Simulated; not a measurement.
# DyCl6LiCs2, PBE +U: a self-consistent calculation at fixed positions

Program: an electronic-structure code (development build), plane waves with its own PAW datasets. The cell is a known structure type with other elements put in, then strained and with its atoms displaced. It was generated, and needn't be a real material.

## Input

Lengths are in Å, energies in eV and positions fractional. Keys for the starting density, mixing and convergence are left out.

```yaml
crystal:
  lattice:
    - [-0.018327, 5.242468, 5.216749]
    - [5.18835, 0.096038, 5.102385]
    - [5.319601, 5.259354, -0.035213]
  atoms:
    - { symbol: Dy, position: [0.005678, 0.004105, 0.000713], spin: 5.0 }
    - { symbol: Cl, position: [0.735644, 0.260868, 0.255374] }
    - { symbol: Cl, position: [0.251124, 0.741458, 0.251992] }
    - { symbol: Cl, position: [0.2548, 0.743977, 0.751419] }
    - { symbol: Cl, position: [0.725673, 0.2642, 0.759961] }
    - { symbol: Cl, position: [0.237487, 0.244759, 0.761909] }
    - { symbol: Cl, position: [0.752411, 0.755988, 0.237086] }
    - { symbol: Li, position: [0.501396, 0.497912, 0.504602] }
    - { symbol: Cs, position: [0.23627, 0.249233, 0.267905] }
    - { symbol: Cs, position: [0.757465, 0.736514, 0.7431] }
kpoints:
  mp_grid: { grid: [3, 3, 3], shift: [0.5, 0.0, 0.5] }
magnetization:
  spin_polarized: true
scf:
  occupations: { method: fermi_dirac, width: 0.0369 }
hamiltonian:
  pseudopotentials: { kind: paw }
  xc: pbe
  hubbard:
    projectors: all-electron-ortho-atomic
    sites: [{ species: Dy, l: f, u_eff: 4.57 }]
basis:
  ecutwfc: 420
```

## Result

- Free energy: -28649.0498 eV per cell, -2864.9050 eV per atom (its zero depends on the PAW datasets)
- Energy extrapolated to zero smearing: -28649.0498 eV per cell
- Valence electrons: 83
- k-points at the start of the run: 14
- Spin: collinear
- Total spin moment of the cell: about 5.0 μB

Electrons near each atom are the smooth valence density's integral over a sphere (radii in Å: Dy 1.40, Cl 1.28, Li 1.40, Cs 1.40). The spheres may overlap, only waves up to 11 Å⁻¹ are summed, and the values aren't ionic charges. The spin moments are the program's own, from other spheres that don't overlap.

| Atom | Electrons | Spin moment, μB |
|---|---|---|
| Dy 1 | 17.76 | 4.93 |
| Cl 2 | 6.24 | 0.00 |
| Cl 3 | 6.26 | 0.00 |
| Cl 4 | 6.24 | 0.00 |
| Cl 5 | 6.24 | 0.00 |
| Cl 6 | 6.30 | 0.00 |
| Cl 7 | 6.26 | 0.00 |
| Li 8 | 2.56 | 0.00 |
| Cs 9 | 6.68 | 0.00 |
| Cs 10 | 6.68 | 0.00 |

Eigenvalues of the Hubbard occupation matrices (spin up; spin down):

- Dy 1 4f: 1.00 1.00 1.00 1.00 1.00 1.00 1.00; 0.00 0.01 0.01 0.02 0.03 1.00 1.00

Long-wave Fourier components of the smooth valence density, as its integral over the cell times exp(-iG·r), in electrons:

| h k l | d, Å | Re | Im |
|---|---|---|---|
| 0 0 1 | 6.089 | 14.8 | 0.01 |
| 1 0 0 | 6.065 | 14.5 | -0.59 |
| 1 1 1 | 6.036 | 15.5 | -0.98 |
| 0 1 0 | 5.889 | 13.0 | -0.45 |
| 0 1 1 | 5.261 | 18.1 | -0.86 |
| 1 0 1 | 5.202 | 18.0 | -0.49 |
| 1 1 0 | 5.175 | 18.1 | -1.31 |
| 1 0 -1 | 3.744 | 15.6 | 0.31 |
| 1 1 2 | 3.740 | 15.5 | -0.40 |
| 2 1 1 | 3.698 | 15.5 | -2.31 |
| 1 -1 0 | 3.659 | 15.5 | -1.32 |
| 0 1 -1 | 3.640 | 15.4 | 0.37 |
| 1 2 1 | 3.637 | 15.2 | -0.79 |
| 0 1 2 | 3.205 | 15.0 | -0.52 |

This state isn't known to be the ground state. An open f shell has many self-consistent states, and a run often ends in a higher one.
